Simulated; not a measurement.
# O, a composed functional: a self-consistent calculation at fixed positions

Program: an electronic-structure code (development build), plane waves with its own PAW datasets. The system is an isolated atom, molecule or cluster in a periodic box.

## Input

Lengths are in Å, energies in eV and positions fractional. Keys for the starting density, mixing and convergence are left out.

```yaml
crystal:
  lattice:
    - [9.264243, 0.0, 0.0]
    - [0.0, 10.784907, 0.0]
    - [0.0, 0.0, 11.690587]
  atoms:
    - { symbol: O, position: [0.747381, 0.061604, 0.491686] }
kpoints:
  mp_grid: { grid: [1, 1, 1], shift: [0.0, 0.0, 0.0] }
magnetization:
  spin_polarized: false
scf:
  occupations: { method: fermi_dirac }
  lower_state_search: "off"
hamiltonian:
  pseudopotentials: { kind: paw }
  xc: { exchange: r2scan, correlation: pbesol }
basis:
  ecutwfc: 500
```

## Result

- Free energy: -561.6391 eV per cell, -561.6391 eV per atom (its zero depends on the PAW datasets)
- Energy extrapolated to zero smearing: -561.4482 eV per cell
- Valence electrons: 6
- k-points at the start of the run: 1
- Spin: not polarised

Electrons near each atom are the smooth valence density's integral over a sphere (radii in Å: O 0.95). The spheres may overlap, only waves up to 11 Å⁻¹ are summed, and the values aren't ionic charges.

| Atom | Electrons |
|---|---|
| O 1 | 5.03 |

Long-wave Fourier components of the smooth valence density, as its integral over the cell times exp(-iG·r), in electrons:

| h k l | d, Å | Re | Im |
|---|---|---|---|
| 0 0 1 | 11.691 | -5.84 | -0.30 |
| 0 1 0 | 10.785 | 5.39 | -2.20 |
| 1 0 0 | 9.264 | -0.09 | 5.76 |
| 0 1 1 | 7.927 | -5.36 | 1.87 |
| 0 1 -1 | 7.927 | -5.14 | 2.42 |
| 1 0 1 | 7.261 | 0.39 | -5.61 |
| 1 0 -1 | 7.261 | -0.20 | -5.61 |
| 1 1 0 | 7.027 | 2.03 | 5.22 |
| 1 -1 0 | 7.027 | -2.20 | 5.15 |
| 1 1 1 | 6.023 | -1.71 | -5.18 |
| 1 1 -1 | 6.023 | -2.24 | -4.98 |
| 1 -1 1 | 6.023 | 2.40 | -4.90 |
| 1 -1 -1 | 6.023 | 1.88 | -5.12 |
| 0 0 2 | 5.845 | 5.40 | 0.57 |

This state isn't known to be the ground state.
